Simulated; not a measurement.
# Si2Cs4F12, LDA: a self-consistent calculation at fixed positions

Program: an electronic-structure code (development build), plane waves with its own PAW datasets. The cell is a slab in vacuum. It was generated, and needn't be a real material.

## Input

Lengths are in Å, energies in eV and positions fractional. Keys for the starting density, mixing and convergence are left out.

```yaml
crystal:
  lattice:
    - [6.386514, 0.0, 0.0]
    - [3.431327, -5.289823, 0.0]
    - [0.0, 0.0, 24.72195057]
  atoms:
    - { symbol: Si, position: [0.187103, 0.139441, 0.39457845] }
    - { symbol: Si, position: [0.558055, 0.467592, 0.60831503] }
    - { symbol: Cs, position: [0.529026, 0.500067, 0.44603895] }
    - { symbol: Cs, position: [0.911092, 0.783702, 0.66447752] }
    - { symbol: Cs, position: [0.850916, 0.819323, 0.33552248] }
    - { symbol: Cs, position: [0.225776, 0.137441, 0.55421098] }
    - { symbol: F, position: [0.055409, 0.431741, 0.44128943] }
    - { symbol: F, position: [0.443902, 0.734669, 0.65334778] }
    - { symbol: F, position: [0.05672, 0.99952, 0.44043147] }
    - { symbol: F, position: [0.428619, 0.308319, 0.64786568] }
    - { symbol: F, position: [0.327174, 0.857469, 0.34554924] }
    - { symbol: F, position: [0.678558, 0.196763, 0.56144425] }
    - { symbol: F, position: [0.330445, 0.29582, 0.35190324] }
    - { symbol: F, position: [0.694269, 0.604115, 0.56211128] }
    - { symbol: F, position: [0.897861, 0.303298, 0.34599584] }
    - { symbol: F, position: [0.275662, 0.606309, 0.56074854] }
    - { symbol: F, position: [0.465602, 0.013999, 0.43954729] }
    - { symbol: F, position: [0.865671, 0.293334, 0.65342563] }
kpoints:
  mp_grid: { grid: [4, 4, 1], shift: [0.5, 0.0, 0.0] }
magnetization:
  spin_polarized: false
scf:
  occupations: { method: fermi_dirac }
hamiltonian:
  pseudopotentials: { kind: paw }
  xc: lda
basis:
  ecutwfc: 420
efield:
  axis: 3
  dipole_correction: true
  amplitude: -0.247
```

## Result

- Free energy: -32780.1650 eV per cell, -1821.1203 eV per atom (its zero depends on the PAW datasets)
- Energy extrapolated to zero smearing: -32780.1650 eV per cell
- Valence electrons: 128
- k-points at the start of the run: 8
- Spin: not polarised

Electrons near each atom are the smooth valence density's integral over a sphere (radii in Å: Si 1.40, Cs 1.40, F 0.96). The spheres may overlap, only waves up to 11 Å⁻¹ are summed, and the values aren't ionic charges.

| Atom | Electrons |
|---|---|
| Si 1 | 4.11 |
| Si 2 | 4.50 |
| Cs 3 | 6.68 |
| Cs 4 | 6.67 |
| Cs 5 | 6.67 |
| Cs 6 | 6.68 |
| F 7 | 6.64 |
| F 8 | 6.68 |
| F 9 | 6.65 |
| F 10 | 6.66 |
| F 11 | 6.63 |
| F 12 | 6.67 |
| F 13 | 6.63 |
| F 14 | 6.65 |
| F 15 | 6.62 |
| F 16 | 6.65 |
| F 17 | 6.66 |
| F 18 | 6.63 |

Long-wave Fourier components of the smooth valence density, as its integral over the cell times exp(-iG·r), in electrons:

| h k l | d, Å | Re | Im |
|---|---|---|---|
| 0 0 1 | 24.722 | -95.0 | 0.29 |
| 0 0 2 | 12.361 | 23.1 | -0.48 |
| 0 0 3 | 8.241 | 32.2 | 0.47 |
| 0 0 4 | 6.181 | -38.5 | -0.12 |
| 1 1 0 | 5.575 | 4.75 | -10.5 |
| 1 1 1 | 5.439 | -8.74 | 18.8 |
| 1 1 -1 | 5.439 | 0.71 | -0.40 |
| 1 0 0 | 5.358 | -6.54 | -6.30 |
| 0 1 0 | 5.290 | -4.90 | -10.3 |
| 1 0 1 | 5.236 | -1.80 | -1.59 |
| 1 0 -1 | 5.236 | 15.0 | 14.6 |
| 0 1 1 | 5.173 | 1.78 | -0.19 |
| 0 1 -1 | 5.173 | 7.07 | 19.2 |
| 1 1 2 | 5.082 | 8.44 | -18.3 |

This state isn't known to be the ground state.
